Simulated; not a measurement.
# Br6La6B2C2, r2SCAN: a self-consistent calculation at fixed positions

Program: an electronic-structure code (development build), plane waves with its own PAW datasets. The cell is a known structure type with other elements put in, at an estimated volume. It was generated, and needn't be a real material.

## Input

Lengths are in Å, energies in eV and positions fractional. Keys for the starting density, mixing and convergence are left out.

```yaml
crystal:
  lattice:
    - [8.330213, 0.0, 0.0]
    - [0.0, 3.942128, 0.0]
    - [-2.159255, 0.0, 11.297785]
  atoms:
    - { symbol: Br, position: [0.6459, 0.75, 0.59389] }
    - { symbol: Br, position: [0.3541, 0.25, 0.40611] }
    - { symbol: La, position: [0.28168, 0.75, 0.59927] }
    - { symbol: La, position: [0.71832, 0.25, 0.40073] }
    - { symbol: Br, position: [0.0917, 0.25, 0.12468] }
    - { symbol: Br, position: [0.9083, 0.75, 0.87532] }
    - { symbol: La, position: [0.61087, 0.25, 0.80914] }
    - { symbol: La, position: [0.38913, 0.75, 0.19086] }
    - { symbol: Br, position: [0.0235, 0.25, 0.63356] }
    - { symbol: Br, position: [0.9765, 0.75, 0.36644] }
    - { symbol: La, position: [0.2036, 0.25, 0.88607] }
    - { symbol: La, position: [0.7964, 0.75, 0.11393] }
    - { symbol: B, position: [0.5286, 0.25, 0.0399] }
    - { symbol: B, position: [0.4714, 0.75, 0.9601] }
    - { symbol: C, position: [0.3931, 0.75, 0.8168] }
    - { symbol: C, position: [0.6069, 0.25, 0.1832] }
kpoints:
  mp_grid: { grid: [3, 5, 2], shift: [0.5, 0.0, 0.0] }
magnetization:
  spin_polarized: false
scf:
  occupations: { method: gaussian, width: 0.011 }
  lower_state_search: "off"
hamiltonian:
  pseudopotentials: { kind: paw }
  xc: r2scan
basis:
  ecutwfc: 500
```

## Result

- Free energy: -55184.1738 eV per cell, -3449.0109 eV per atom (its zero depends on the PAW datasets)
- Energy extrapolated to zero smearing: -55184.1734 eV per cell
- Valence electrons: 122
- k-points at the start of the run: 12
- Spin: not polarised

Electrons near each atom are the smooth valence density's integral over a sphere (radii in Å: Br 1.40, La 1.40, B 1.15, C 1.06). The spheres may overlap, only waves up to 11 Å⁻¹ are summed, and the values aren't ionic charges.

| Atom | Electrons |
|---|---|
| Br 1 | 6.22 |
| Br 2 | 6.22 |
| La 3 | 8.26 |
| La 4 | 8.26 |
| Br 5 | 6.23 |
| Br 6 | 6.23 |
| La 7 | 8.24 |
| La 8 | 8.24 |
| Br 9 | 6.21 |
| Br 10 | 6.21 |
| La 11 | 8.23 |
| La 12 | 8.23 |
| B 13 | 2.80 |
| B 14 | 2.80 |
| C 15 | 3.78 |
| C 16 | 3.78 |

Long-wave Fourier components of the smooth valence density, as its integral over the cell times exp(-iG·r), in electrons:

| h k l | d, Å | Re | Im |
|---|---|---|---|
| 0 0 1 | 11.298 | 4.56 | 0.00 |
| 1 0 0 | 8.182 | -9.04 | 0.00 |
| 1 0 -1 | 7.311 | -7.41 | 0.00 |
| 1 0 1 | 6.105 | 5.80 | 0.00 |
| 0 0 2 | 5.649 | -2.02 | 0.00 |
| 1 0 -2 | 5.120 | 6.30 | 0.00 |
| 1 0 2 | 4.287 | 2.10 | 0.00 |
| 2 0 -1 | 4.101 | -2.37 | 0.00 |
| 2 0 0 | 4.091 | -4.40 | 0.00 |
| 0 0 3 | 3.766 | -12.9 | 0.00 |
| 0 1 1 | 3.722 | 0.47 | 0.00 |
| 0 1 -1 | 3.722 | -0.47 | 0.00 |
| 1 0 -3 | 3.695 | -4.82 | 0.00 |
| 2 0 -2 | 3.655 | -1.24 | 0.00 |

This state isn't known to be the ground state.
